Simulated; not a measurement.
# S, PBE: a self-consistent calculation at fixed positions

Program: an electronic-structure code (development build), plane waves with its own PAW datasets. The system is an isolated atom, molecule or cluster in a periodic box.

## Input

Lengths are in Å, energies in eV and positions fractional. Keys for the starting density, mixing and convergence are left out.

```yaml
crystal:
  lattice:
    - [7.415877, 0.0, 0.0]
    - [0.0, 9.192777, 0.0]
    - [0.0, 0.0, 7.121235]
  atoms:
    - { symbol: S, position: [0.951908, 0.501512, 0.057822] }
kpoints:
  mp_grid: { grid: [1, 1, 1], shift: [0.0, 0.0, 0.0] }
magnetization:
  spin_polarized: false
scf:
  occupations: { method: fermi_dirac }
  lower_state_search: "off"
hamiltonian:
  pseudopotentials: { kind: paw }
  xc: pbe
basis:
  ecutwfc: 420
```

## Result

- Free energy: -898.3394 eV per cell, -898.3394 eV per atom (its zero depends on the PAW datasets)
- Energy extrapolated to zero smearing: -898.1484 eV per cell
- Valence electrons: 6
- k-points at the start of the run: 1
- Spin: not polarised

Electrons near each atom are the smooth valence density's integral over a sphere (radii in Å: S 1.32). The spheres may overlap, only waves up to 11 Å⁻¹ are summed, and the values aren't ionic charges.

| Atom | Electrons |
|---|---|
| S 1 | 4.70 |

Long-wave Fourier components of the smooth valence density, as its integral over the cell times exp(-iG·r), in electrons:

| h k l | d, Å | Re | Im |
|---|---|---|---|
| 0 1 0 | 9.193 | -5.44 | 0.05 |
| 1 0 0 | 7.416 | 4.93 | 1.54 |
| 0 0 1 | 7.121 | 4.77 | -1.81 |
| 1 1 0 | 5.772 | -4.49 | -1.35 |
| 1 -1 0 | 5.772 | -4.46 | -1.44 |
| 0 1 1 | 5.630 | -4.31 | 1.69 |
| 0 1 -1 | 5.630 | -4.35 | -1.60 |
| 1 0 1 | 5.136 | 4.39 | -0.27 |
| 1 0 -1 | 5.136 | 3.46 | 2.72 |
| 0 2 0 | 4.596 | 4.08 | -0.08 |
| 1 1 1 | 4.484 | -4.00 | 0.28 |
| 1 1 -1 | 4.484 | -3.17 | -2.44 |
| 1 -1 1 | 4.484 | -4.00 | 0.21 |
| 1 -1 -1 | 4.484 | -3.13 | -2.50 |

This state isn't known to be the ground state.
